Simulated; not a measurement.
# In8Na8, PBE: a self-consistent calculation at fixed positions

Program: an electronic-structure code (development build), plane waves with its own PAW datasets. The cell is strained, with displaced atoms. It was generated, and needn't be a real material.

## Input

Lengths are in Å, energies in eV and positions fractional. Keys for the starting density, mixing and convergence are left out.

```yaml
crystal:
  lattice:
    - [-3.643955, 3.37595, 7.83888]
    - [3.164636, -3.610392, 7.716442]
    - [3.798493, 3.887368, -0.17844]
  atoms:
    - { symbol: In, position: [0.996675, 0.998718, 0.010778] }
    - { symbol: In, position: [0.999618, 0.492606, 0.505018] }
    - { symbol: In, position: [0.503793, 0.9963, 0.499665] }
    - { symbol: In, position: [0.492993, 0.501104, 0.988452] }
    - { symbol: In, position: [0.126537, 0.125199, 0.487318] }
    - { symbol: In, position: [0.122426, 0.620175, 0.998507] }
    - { symbol: In, position: [0.623976, 0.112661, 0.996971] }
    - { symbol: In, position: [0.622962, 0.635665, 0.51516] }
    - { symbol: Na, position: [0.251733, 0.241881, 0.992647] }
    - { symbol: Na, position: [0.260922, 0.743265, 0.510879] }
    - { symbol: Na, position: [0.755331, 0.24331, 0.500483] }
    - { symbol: Na, position: [0.745549, 0.747385, 0.991707] }
    - { symbol: Na, position: [0.371262, 0.386231, 0.504398] }
    - { symbol: Na, position: [0.37571, 0.886553, 0.002492] }
    - { symbol: Na, position: [0.872527, 0.372802, 0.999864] }
    - { symbol: Na, position: [0.86856, 0.874996, 0.494957] }
kpoints:
  mp_grid: { grid: [2, 3, 4], shift: [0.0, 0.5, 0.5] }
magnetization:
  spin_polarized: false
scf:
  occupations: { method: fermi_dirac }
  lower_state_search: "off"
hamiltonian:
  pseudopotentials: { kind: paw }
  xc: pbe
basis:
  ecutwfc: 420
```

## Result

- Free energy: -56676.0910 eV per cell, -3542.2557 eV per atom (its zero depends on the PAW datasets)
- Energy extrapolated to zero smearing: -56676.0023 eV per cell
- Valence electrons: 176
- k-points at the start of the run: 12
- Spin: not polarised

Electrons near each atom are the smooth valence density's integral over a sphere (radii in Å: In 1.40, Na 1.40). The spheres may overlap, only waves up to 11 Å⁻¹ are summed, and the values aren't ionic charges.

| Atom | Electrons |
|---|---|
| In 1 | 11.41 |
| In 2 | 11.42 |
| In 3 | 11.43 |
| In 4 | 11.40 |
| In 5 | 11.42 |
| In 6 | 11.41 |
| In 7 | 11.41 |
| In 8 | 11.42 |
| Na 9 | 8.30 |
| Na 10 | 8.29 |
| Na 11 | 8.28 |
| Na 12 | 8.32 |
| Na 13 | 8.29 |
| Na 14 | 8.30 |
| Na 15 | 8.29 |
| Na 16 | 8.29 |

Long-wave Fourier components of the smooth valence density, as its integral over the cell times exp(-iG·r), in electrons:

| h k l | d, Å | Re | Im |
|---|---|---|---|
| 1 0 0 | 8.351 | -0.95 | 0.16 |
| 0 1 0 | 8.166 | 1.33 | 0.78 |
| 1 1 0 | 7.763 | -2.64 | -0.68 |
| 0 0 1 | 5.425 | 0.05 | 2.04 |
| 1 -1 0 | 4.875 | 0.05 | 4.76 |
| 0 1 -1 | 4.640 | 2.27 | 2.76 |
| 2 1 0 | 4.619 | 0.32 | -1.27 |
| 1 1 -1 | 4.590 | 8.84 | 10.8 |
| 1 0 -1 | 4.577 | 0.75 | 2.38 |
| 1 2 0 | 4.525 | -1.93 | -1.31 |
| 1 0 1 | 4.522 | -0.37 | -2.90 |
| 0 1 1 | 4.406 | -0.45 | -3.80 |
| 1 1 1 | 4.316 | 7.85 | 9.14 |
| 2 0 0 | 4.176 | 8.00 | -6.51 |

This state isn't known to be the ground state.
